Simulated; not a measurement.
# La4Se3O4, a composed functional: a self-consistent calculation at fixed positions

Program: an electronic-structure code (development build), plane waves with its own PAW datasets. The cell is disordered. It was generated, and needn't be a real material.

## Input

Lengths are in Å, energies in eV and positions fractional. Keys for the starting density, mixing and convergence are left out.

```yaml
crystal:
  lattice:
    - [5.281992, -1.550341, -0.767178]
    - [0.195159, 6.524131, 0.488597]
    - [0.946892, 0.555906, 6.699285]
  atoms:
    - { symbol: La, position: [0.223008, 0.808866, 0.054103] }
    - { symbol: La, position: [0.513153, 0.884044, 0.586177] }
    - { symbol: La, position: [0.406402, 0.354708, 0.845637] }
    - { symbol: La, position: [0.650067, 0.538535, 0.287594] }
    - { symbol: Se, position: [0.923802, 0.326733, 0.045345] }
    - { symbol: Se, position: [0.899281, 0.630461, 0.678759] }
    - { symbol: Se, position: [0.148967, 0.483339, 0.470702] }
    - { symbol: O, position: [0.942411, 0.922498, 0.39488] }
    - { symbol: O, position: [0.167266, 0.116747, 0.536922] }
    - { symbol: O, position: [0.744617, 0.288215, 0.610194] }
    - { symbol: O, position: [0.296539, 0.099899, 0.299238] }
kpoints:
  mp_grid: { grid: [4, 3, 3], shift: [0.5, 0.5, 0.5] }
magnetization:
  spin_polarized: false
scf:
  occupations: { method: methfessel_paxton, width: 0.1029 }
  lower_state_search: "off"
hamiltonian:
  pseudopotentials: { kind: paw }
  xc:
    exchange: { pbe: { weight: 1.0, kappa: 0.455, mu: 0.2156 } }
    correlation: { pbe: { weight: 1.0, beta: 0.0484 } }
basis:
  ecutwfc: 420
```

## Result

- Free energy: -43626.8935 eV per cell, -3966.0812 eV per atom (its zero depends on the PAW datasets)
- Energy extrapolated to zero smearing: -43626.8943 eV per cell
- Valence electrons: 116
- k-points at the start of the run: 18
- Spin: not polarised

Electrons near each atom are the smooth valence density's integral over a sphere (radii in Å: La 1.40, Se 1.40, O 0.95). The spheres may overlap, only waves up to 11 Å⁻¹ are summed, and the values aren't ionic charges.

| Atom | Electrons |
|---|---|
| La 1 | 8.22 |
| La 2 | 8.20 |
| La 3 | 8.26 |
| La 4 | 8.26 |
| Se 5 | 14.97 |
| Se 6 | 15.03 |
| Se 7 | 15.13 |
| O 8 | 5.38 |
| O 9 | 5.36 |
| O 10 | 5.51 |
| O 11 | 5.41 |

Long-wave Fourier components of the smooth valence density, as the integral over the cell of the density times exp(-iG·r), in electrons:

| h k l | d, Å | Re | Im |
|---|---|---|---|
| 0 0 1 | 6.701 | -19.3 | 2.68 |
| 0 1 0 | 6.241 | -22.5 | -5.11 |
| 1 0 0 | 5.366 | 20.9 | -3.93 |
| 0 1 1 | 4.976 | -3.60 | -15.5 |
| 1 -1 0 | 4.718 | -11.4 | -7.93 |
| 0 1 -1 | 4.245 | 4.28 | -2.55 |
| 1 0 1 | 4.221 | -9.93 | 2.91 |
| 1 0 -1 | 4.157 | 5.23 | 4.44 |
| 1 -1 -1 | 4.065 | -13.9 | 3.56 |
| 1 -1 1 | 3.679 | -1.11 | -3.99 |
| 1 1 0 | 3.630 | -13.5 | -9.76 |
| 0 0 2 | 3.350 | 15.6 | -11.1 |
| 1 1 1 | 3.338 | 6.46 | -21.3 |
| 0 1 2 | 3.168 | 0.84 | -8.62 |

This state isn't known to be the ground state.
